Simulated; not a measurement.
# Rh2Sb2, a composed functional: a self-consistent calculation at fixed positions

Program: an electronic-structure code (development build), plane waves with its own PAW datasets. The cell is a known structure type with other elements put in, then strained and with its atoms displaced. It was generated, and needn't be a real material.

## Input

Lengths are in Å, energies in eV and positions fractional. Keys for the starting density, mixing and convergence are left out.

```yaml
crystal:
  lattice:
    - [2.221903, 3.843792, 0.001215]
    - [-2.211857, 3.837992, -0.001347]
    - [0.003279, -9.7e-05, 5.669888]
  atoms:
    - { symbol: Rh, position: [0.040631, 0.988514, 0.986085] }
    - { symbol: Rh, position: [0.004983, 0.012326, 0.497305] }
    - { symbol: Sb, position: [0.341256, 0.332059, 0.257347] }
    - { symbol: Sb, position: [0.658314, 0.665532, 0.732297] }
kpoints:
  mp_grid: { grid: [5, 5, 3], shift: [0.0, 0.5, 0.5] }
magnetization:
  spin_polarized: false
scf:
  occupations: { method: gaussian, width: 0.0435 }
  lower_state_search: "off"
hamiltonian:
  pseudopotentials: { kind: paw }
  xc:
    exchange: { pbe: { weight: 1.0, kappa: 0.508, mu: 0.1382 } }
    correlation: pbe
basis:
  ecutwfc: 420
```

## Result

- Free energy: -25492.4191 eV per cell, -6373.1048 eV per atom (its zero depends on the PAW datasets)
- Energy extrapolated to zero smearing: -25492.4176 eV per cell
- Valence electrons: 64
- k-points at the start of the run: 38
- Spin: not polarised

Electrons near each atom are the smooth valence density's integral over a sphere (radii in Å: Rh 1.40, Sb 1.40). The spheres may overlap, only waves up to 11 Å⁻¹ are summed, and the values aren't ionic charges.

| Atom | Electrons |
|---|---|
| Rh 1 | 16.01 |
| Rh 2 | 16.07 |
| Sb 3 | 12.90 |
| Sb 4 | 12.93 |

Long-wave Fourier components of the smooth valence density, as its integral over the cell times exp(-iG·r), in electrons:

| h k l | d, Å | Re | Im |
|---|---|---|---|
| 0 0 1 | 5.670 | -2.02 | 0.98 |
| 1 0 0 | 3.844 | 13.5 | -3.64 |
| 1 1 0 | 3.841 | 15.5 | -3.79 |
| 0 1 0 | 3.836 | 14.8 | -0.15 |
| 1 0 1 | 3.183 | -14.7 | -2.22 |
| 1 0 -1 | 3.180 | 15.5 | -3.76 |
| 1 1 -1 | 3.180 | -16.0 | -1.23 |
| 1 1 1 | 3.180 | 16.9 | 0.66 |
| 0 1 -1 | 3.179 | 16.6 | 0.48 |
| 0 1 1 | 3.175 | -15.3 | 1.87 |
| 0 0 2 | 2.835 | 3.58 | 1.04 |
| 1 0 2 | 2.283 | 25.1 | -0.06 |
| 1 1 -2 | 2.281 | 23.4 | -4.42 |
| 0 1 -2 | 2.281 | 20.7 | -2.01 |

This state isn't known to be the ground state.
